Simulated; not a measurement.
# F6CsBr, r2SCAN: a self-consistent calculation at fixed positions

Program: an electronic-structure code (development build), plane waves with its own PAW datasets. The cell is strained, with displaced atoms. It was generated, and needn't be a real material.

## Input

Lengths are in Å, energies in eV and positions fractional. Keys for the starting density, mixing and convergence are left out.

```yaml
crystal:
  lattice:
    - [5.194047, -0.176599, 0.039415]
    - [-0.763533, 5.43766, 0.040839]
    - [-0.526826, -0.626779, 5.05784]
  atoms:
    - { symbol: F, position: [0.055235, 0.825915, 0.689993] }
    - { symbol: F, position: [0.69345, 0.073198, 0.836171] }
    - { symbol: F, position: [0.798557, 0.728187, 0.061488] }
    - { symbol: F, position: [0.923549, 0.164643, 0.283261] }
    - { symbol: F, position: [0.308262, 0.943294, 0.174199] }
    - { symbol: F, position: [0.200483, 0.311596, 0.920171] }
    - { symbol: Cs, position: [0.482445, 0.495496, 0.498783] }
    - { symbol: Br, position: [0.984893, 0.992367, 0.968993] }
kpoints:
  mp_grid: { grid: [4, 4, 4], shift: [0.5, 0.5, 0.5] }
magnetization:
  spin_polarized: false
scf:
  occupations: { method: fermi_dirac }
  lower_state_search: "off"
hamiltonian:
  pseudopotentials: { kind: paw }
  xc: r2scan
basis:
  ecutwfc: 500
```

## Result

- Free energy: -13331.8302 eV per cell, -1666.4788 eV per atom (its zero depends on the PAW datasets)
- Energy extrapolated to zero smearing: -13331.8302 eV per cell
- Valence electrons: 58
- k-points at the start of the run: 32
- Spin: not polarised

Electrons near each atom are the smooth valence density's integral over a sphere (radii in Å: F 0.96, Cs 1.40, Br 1.40). The spheres may overlap, only waves up to 11 Å⁻¹ are summed, and the values aren't ionic charges.

| Atom | Electrons |
|---|---|
| F 1 | 6.78 |
| F 2 | 6.76 |
| F 3 | 6.77 |
| F 4 | 6.72 |
| F 5 | 6.68 |
| F 6 | 6.70 |
| Cs 7 | 6.69 |
| Br 8 | 8.07 |

Long-wave Fourier components of the smooth valence density, as its integral over the cell times exp(-iG·r), in electrons:

| h k l | d, Å | Re | Im |
|---|---|---|---|
| 0 1 0 | 5.371 | 13.6 | -0.10 |
| 1 0 0 | 5.088 | 9.80 | 0.41 |
| 0 0 1 | 5.067 | 12.8 | 0.83 |
| 1 -1 0 | 4.087 | 11.3 | 1.59 |
| 0 1 -1 | 3.923 | 9.91 | 0.61 |
| 1 0 -1 | 3.807 | 6.06 | 0.41 |
| 0 1 1 | 3.487 | 6.79 | -1.56 |
| 1 0 1 | 3.407 | 4.34 | 2.22 |
| 1 1 0 | 3.396 | 4.76 | 3.03 |
| 1 -1 1 | 3.182 | 4.40 | 2.60 |
| 1 -1 -1 | 3.180 | 2.55 | 0.84 |
| 1 1 -1 | 3.037 | 3.01 | 1.13 |
| 0 2 0 | 2.686 | -2.85 | 1.47 |
| 1 1 1 | 2.646 | -26.0 | 0.05 |

This state isn't known to be the ground state.
